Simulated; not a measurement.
# Ca3NP, PBE: a self-consistent calculation at fixed positions

Program: an electronic-structure code (development build), plane waves with its own PAW datasets. The cell matches entry 1527232 of the Crystallography Open Database, at 0.974 times its volume per atom.

## Input

Lengths are in Å, energies in eV and positions fractional. Keys for the starting density, mixing and convergence are left out.

```yaml
crystal:
  lattice:
    - [4.688854, 0.0, 0.0]
    - [0.0, 4.688854, 0.0]
    - [0.0, 0.0, 4.688854]
  atoms:
    - { symbol: Ca, position: [0.0, 0.5, 0.5] }
    - { symbol: Ca, position: [0.5, 0.0, 0.5] }
    - { symbol: Ca, position: [0.5, 0.5, 0.0] }
    - { symbol: "N", position: [0.5, 0.5, 0.5] }
    - { symbol: P, position: [0.0, 0.0, 0.0] }
kpoints:
  mp_grid: { grid: [4, 4, 4], shift: [0.0, 0.0, 0.0] }
magnetization:
  spin_polarized: false
scf:
  occupations: { method: gaussian, width: 0.0521 }
  lower_state_search: "off"
hamiltonian:
  pseudopotentials: { kind: paw }
  xc: pbe
basis:
  ecutwfc: 420
```

## Result

- Free energy: -6595.3947 eV per cell, -1319.0789 eV per atom (its zero depends on the PAW datasets)
- Energy extrapolated to zero smearing: -6595.3947 eV per cell
- Valence electrons: 40
- k-points at the start of the run: 10
- Spin: not polarised

Electrons near each atom are the smooth valence density's integral over a sphere (radii in Å: Ca 1.40, N 1.02, P 1.39). The spheres may overlap, only waves up to 11 Å⁻¹ are summed, and the values aren't ionic charges.

| Atom | Electrons |
|---|---|
| Ca 1 | 8.61 |
| Ca 2 | 8.61 |
| Ca 3 | 8.61 |
| N 4 | 4.85 |
| P 5 | 4.31 |

Long-wave Fourier components of the smooth valence density, as its integral over the cell times exp(-iG·r), in electrons:

| h k l | d, Å | Re | Im |
|---|---|---|---|
| 0 0 1 | 4.689 | -8.63 | 0.00 |
| 0 1 0 | 4.689 | -8.63 | 0.00 |
| 1 0 0 | 4.689 | -8.63 | 0.00 |
| 0 1 1 | 3.316 | 0.10 | 0.00 |
| 0 1 -1 | 3.316 | 0.10 | 0.00 |
| 1 0 1 | 3.316 | 0.10 | 0.00 |
| 1 0 -1 | 3.316 | 0.10 | 0.00 |
| 1 1 0 | 3.316 | 0.10 | 0.00 |
| 1 -1 0 | 3.316 | 0.10 | 0.00 |
| 1 1 1 | 2.707 | 13.6 | 0.00 |
| 1 1 -1 | 2.707 | 13.6 | 0.00 |
| 1 -1 1 | 2.707 | 13.6 | 0.00 |
| 1 -1 -1 | 2.707 | 13.6 | 0.00 |
| 0 0 2 | 2.344 | 16.7 | 0.00 |

This state isn't known to be the ground state.
